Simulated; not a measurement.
# Si2GdCr2, PBE: a self-consistent calculation at fixed positions

Program: an electronic-structure code (development build), plane waves with its own PAW datasets. The cell is a known structure type with other elements put in, at an estimated volume. It was generated, and needn't be a real material.

## Input

Lengths are in Å, energies in eV and positions fractional. Keys for the starting density, mixing and convergence are left out.

```yaml
crystal:
  lattice:
    - [0.0, 3.90907623, 0.0]
    - [3.90907623, 0.0, 0.0]
    - [1.95453762, 1.95453762, -5.32451452]
  atoms:
    - { symbol: Si, position: [0.3861, 0.3861, 0.2278] }
    - { symbol: Si, position: [0.6139, 0.6139, 0.7722] }
    - { symbol: Gd, position: [0.0, 0.0, 0.0], spin: -7.0 }
    - { symbol: Cr, position: [0.75, 0.25, 0.5], spin: 3.0 }
    - { symbol: Cr, position: [0.25, 0.75, 0.5], spin: 3.0 }
kpoints:
  mp_grid: { grid: [5, 5, 4], shift: [0.0, 0.0, 0.5] }
magnetization:
  spin_polarized: true
scf:
  occupations: { method: fermi_dirac }
hamiltonian:
  pseudopotentials: { kind: paw }
  xc: pbe
basis:
  ecutwfc: 420
```

## Result

- Free energy: -17361.7286 eV per cell, -3472.3457 eV per atom (its zero depends on the PAW datasets)
- Energy extrapolated to zero smearing: -17361.6919 eV per cell
- Valence electrons: 54
- k-points at the start of the run: 50 (the crystal's symmetry wasn't imposed)
- Spin: collinear
- Total spin moment of the cell: about -7.0 μB

Electrons near each atom are the smooth valence density's integral over a sphere (radii in Å: Si 1.40, Gd 1.40, Cr 1.40). The spheres may overlap, only waves up to 11 Å⁻¹ are summed, and the values aren't ionic charges. The spin moments are the program's own, from other spheres that don't overlap.

| Atom | Electrons | Spin moment, μB |
|---|---|---|
| Si 1 | 3.79 | 0.01 |
| Si 2 | 3.79 | 0.01 |
| Gd 3 | 15.79 | -6.97 |
| Cr 4 | 13.57 | -1.90 |
| Cr 5 | 13.57 | 1.99 |

Long-wave Fourier components of the smooth valence density, as its integral over the cell times exp(-iG·r), in electrons:

| h k l | d, Å | Re | Im |
|---|---|---|---|
| 0 0 1 | 5.324 | -8.91 | 0.00 |
| 0 1 0 | 3.670 | 9.52 | 0.00 |
| 1 0 0 | 3.670 | 9.52 | 0.00 |
| 0 1 1 | 3.670 | 9.52 | 0.00 |
| 1 0 1 | 3.670 | 9.52 | 0.00 |
| 1 -1 0 | 2.764 | -6.36 | 0.00 |
| 1 1 1 | 2.764 | -6.36 | 0.00 |
| 0 0 2 | 2.662 | 25.0 | 0.00 |
| 0 1 -1 | 2.628 | 9.95 | 0.00 |
| 1 0 -1 | 2.628 | 9.95 | 0.00 |
| 0 1 2 | 2.628 | 9.95 | 0.00 |
| 1 0 2 | 2.628 | 9.95 | 0.00 |
| 1 1 0 | 2.453 | 24.6 | 0.00 |
| 1 -1 1 | 2.453 | 24.6 | 0.00 |

This state isn't known to be the ground state.
